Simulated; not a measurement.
# O2Be2Br6, PBE: a self-consistent calculation at fixed positions

Program: an electronic-structure code (development build), plane waves with its own PAW datasets. The cell is a known structure type with other elements put in, then strained and with its atoms displaced. It was generated, and needn't be a real material.

## Input

Lengths are in Å, energies in eV and positions fractional. Keys for the starting density, mixing and convergence are left out.

```yaml
crystal:
  lattice:
    - [-0.019795, 3.778841, -0.009328]
    - [8.246194, -1.932658, -0.008126]
    - [3.663085, 0.001438, -8.331111]
  atoms:
    - { symbol: O, position: [0.709145, 0.458948, 0.586095] }
    - { symbol: O, position: [0.261452, 0.530509, 0.425134] }
    - { symbol: Be, position: [0.191504, 0.38587, 0.687693] }
    - { symbol: Be, position: [0.808328, 0.597658, 0.318808] }
    - { symbol: Br, position: [0.33596, 0.653344, 0.760866] }
    - { symbol: Br, position: [0.658832, 0.341919, 0.247122] }
    - { symbol: Br, position: [0.601713, 0.223345, 0.93684] }
    - { symbol: Br, position: [0.400465, 0.774213, 0.060807] }
    - { symbol: Br, position: [0.033885, 0.093773, 0.654562] }
    - { symbol: Br, position: [0.942343, 0.905079, 0.357908] }
kpoints:
  mp_grid: { grid: [5, 3, 2], shift: [0.5, 0.5, 0.5] }
magnetization:
  spin_polarized: false
scf:
  occupations: { method: methfessel_paxton, width: 0.0182 }
  lower_state_search: "off"
hamiltonian:
  pseudopotentials: { kind: paw }
  xc: pbe
basis:
  ecutwfc: 420
```

## Result

- Free energy: -18012.5163 eV per cell, -1801.2516 eV per atom (its zero depends on the PAW datasets)
- Energy extrapolated to zero smearing: -18012.5161 eV per cell
- Valence electrons: 58
- k-points at the start of the run: 15
- Spin: not polarised

Electrons near each atom are the smooth valence density's integral over a sphere (radii in Å: O 0.95, Be 1.31, Br 1.40). The spheres may overlap, only waves up to 11 Å⁻¹ are summed, and the values aren't ionic charges.

| Atom | Electrons |
|---|---|
| O 1 | 5.32 |
| O 2 | 5.32 |
| Be 3 | 1.34 |
| Be 4 | 1.29 |
| Br 5 | 5.80 |
| Br 6 | 5.82 |
| Br 7 | 5.81 |
| Br 8 | 5.80 |
| Br 9 | 5.82 |
| Br 10 | 5.79 |

Long-wave Fourier components of the smooth valence density, as its integral over the cell times exp(-iG·r), in electrons:

| h k l | d, Å | Re | Im |
|---|---|---|---|
| 0 0 1 | 8.325 | -6.81 | 0.75 |
| 0 1 0 | 7.534 | -8.31 | -0.55 |
| 0 1 1 | 7.223 | 9.02 | 0.28 |
| 0 1 -1 | 4.718 | 3.89 | 0.42 |
| 0 1 2 | 4.492 | -2.44 | 0.84 |
| 0 0 2 | 4.163 | -0.59 | 0.38 |
| 0 2 1 | 4.112 | -5.78 | -0.71 |
| 0 2 0 | 3.767 | 1.76 | 0.46 |
| 1 -1 0 | 3.675 | -1.40 | 0.53 |
| 1 0 0 | 3.655 | -3.89 | 0.36 |
| 0 2 2 | 3.612 | 1.35 | 0.38 |
| 1 -1 -1 | 3.485 | -5.77 | -0.39 |
| 1 0 1 | 3.481 | -5.85 | -0.33 |
| 1 -1 1 | 3.252 | -9.45 | 0.19 |

This state isn't known to be the ground state.
